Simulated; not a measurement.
# Ru2Hf2, a composed functional: a self-consistent calculation at fixed positions

Program: an electronic-structure code (development build), plane waves with its own PAW datasets. The cell is strained, with displaced atoms. It was generated, and needn't be a real material.

## Input

Lengths are in Å, energies in eV and positions fractional. Keys for the starting density, mixing and convergence are left out.

```yaml
crystal:
  lattice:
    - [3.150365, -0.00233, -3.152132]
    - [-0.000249, 3.154191, 0.002081]
    - [3.150438, 0.001832, 3.152205]
  atoms:
    - { symbol: Ru, position: [0.958623, 0.459734, 0.494749] }
    - { symbol: Ru, position: [0.492243, 0.458556, 0.967944] }
    - { symbol: Hf, position: [0.041785, 0.003058, 0.996012] }
    - { symbol: Hf, position: [0.52195, 0.972752, 0.508824] }
kpoints:
  mp_grid: { grid: [4, 6, 4], shift: [0.5, 0.5, 0.5] }
magnetization:
  spin_polarized: false
scf:
  occupations: { method: fermi_dirac, width: 0.0165 }
  lower_state_search: "off"
hamiltonian:
  pseudopotentials: { kind: paw }
  xc: { exchange: pbe, correlation: none }
basis:
  ecutwfc: 420
```

## Result

- Free energy: -42837.3682 eV per cell, -10709.3421 eV per atom (its zero depends on the PAW datasets)
- Energy extrapolated to zero smearing: -42837.3673 eV per cell
- Valence electrons: 84
- k-points at the start of the run: 48
- Spin: not polarised

Electrons near each atom are the smooth valence density's integral over a sphere (radii in Å: Ru 1.40, Hf 1.40). The spheres may overlap, only waves up to 11 Å⁻¹ are summed, and the values aren't ionic charges.

| Atom | Electrons |
|---|---|
| Ru 1 | 15.58 |
| Ru 2 | 15.60 |
| Hf 3 | 24.44 |
| Hf 4 | 24.53 |

Long-wave Fourier components of the smooth valence density, as its integral over the cell times exp(-iG·r), in electrons:

| h k l | d, Å | Re | Im |
|---|---|---|---|
| 0 0 1 | 4.457 | -0.23 | 3.84 |
| 1 0 0 | 4.457 | -0.94 | 0.05 |
| 0 1 0 | 3.154 | 16.1 | -2.48 |
| 1 0 -1 | 3.152 | 15.3 | -7.38 |
| 1 0 1 | 3.150 | 15.6 | -13.2 |
| 1 -1 0 | 2.576 | 0.09 | -0.80 |
| 0 1 1 | 2.576 | 0.63 | -3.06 |
| 0 1 -1 | 2.574 | 0.19 | -2.88 |
| 1 1 0 | 2.573 | 0.06 | -6.38 |
| 1 -1 -1 | 2.231 | 39.5 | -9.97 |
| 1 -1 1 | 2.229 | 39.7 | -7.62 |
| 1 1 1 | 2.229 | 38.6 | 3.14 |
| 0 0 2 | 2.228 | 40.3 | 2.32 |
| 2 0 0 | 2.228 | 37.6 | -6.45 |

This state isn't known to be the ground state.
